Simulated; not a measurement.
# Sb2S2, r2SCAN: a self-consistent calculation at fixed positions

Program: an electronic-structure code (development build), plane waves with its own PAW datasets. The cell is a known structure type with other elements put in, at an estimated volume. It was generated, and needn't be a real material.

## Input

Lengths are in Å, energies in eV and positions fractional. Keys for the starting density, mixing and convergence are left out.

```yaml
crystal:
  lattice:
    - [1.832815, 3.174525, 0.0]
    - [-1.832815, 3.174525, 0.0]
    - [0.0, 0.0, 7.132523]
  atoms:
    - { symbol: Sb, position: [0.0, 0.0, 0.0] }
    - { symbol: Sb, position: [0.0, 0.0, 0.5] }
    - { symbol: S, position: [0.3333, 0.3334, 0.25] }
    - { symbol: S, position: [0.6666, 0.6667, 0.75] }
kpoints:
  mp_grid: { grid: [6, 6, 3], shift: [0.0, 0.0, 0.0] }
magnetization:
  spin_polarized: false
scf:
  occupations: { method: fermi_dirac }
  lower_state_search: "off"
hamiltonian:
  pseudopotentials: { kind: paw }
  xc: r2scan
basis:
  ecutwfc: 500
```

## Result

- Free energy: -14808.7090 eV per cell, -3702.1772 eV per atom (its zero depends on the PAW datasets)
- Energy extrapolated to zero smearing: -14808.6628 eV per cell
- Valence electrons: 42
- k-points at the start of the run: 26
- Spin: not polarised

Electrons near each atom are the smooth valence density's integral over a sphere (radii in Å: Sb 1.40, S 1.32). The spheres may overlap, only waves up to 11 Å⁻¹ are summed, and the values aren't ionic charges.

| Atom | Electrons |
|---|---|
| Sb 1 | 13.00 |
| Sb 2 | 13.00 |
| S 3 | 5.34 |
| S 4 | 5.34 |

Long-wave Fourier components of the smooth valence density, as its integral over the cell times exp(-iG·r), in electrons:

| h k l | d, Å | Re | Im |
|---|---|---|---|
| 0 0 2 | 3.566 | 13.4 | 0.00 |
| 0 1 0 | 3.175 | 15.6 | 0.00 |
| 1 0 0 | 3.175 | 15.6 | 0.00 |
| 1 1 0 | 3.175 | 15.6 | 0.00 |
| 0 1 1 | 2.900 | -4.25 | 0.00 |
| 0 1 -1 | 2.900 | 4.25 | 0.00 |
| 1 0 1 | 2.900 | -4.25 | 0.00 |
| 1 0 -1 | 2.900 | 4.25 | 0.00 |
| 1 1 1 | 2.900 | 4.25 | 0.00 |
| 1 1 -1 | 2.900 | -4.25 | 0.00 |
| 0 1 2 | 2.371 | 15.8 | 0.00 |
| 0 1 -2 | 2.371 | 15.8 | 0.00 |
| 1 0 2 | 2.371 | 15.8 | 0.00 |
| 1 0 -2 | 2.371 | 15.8 | 0.00 |

This state isn't known to be the ground state.
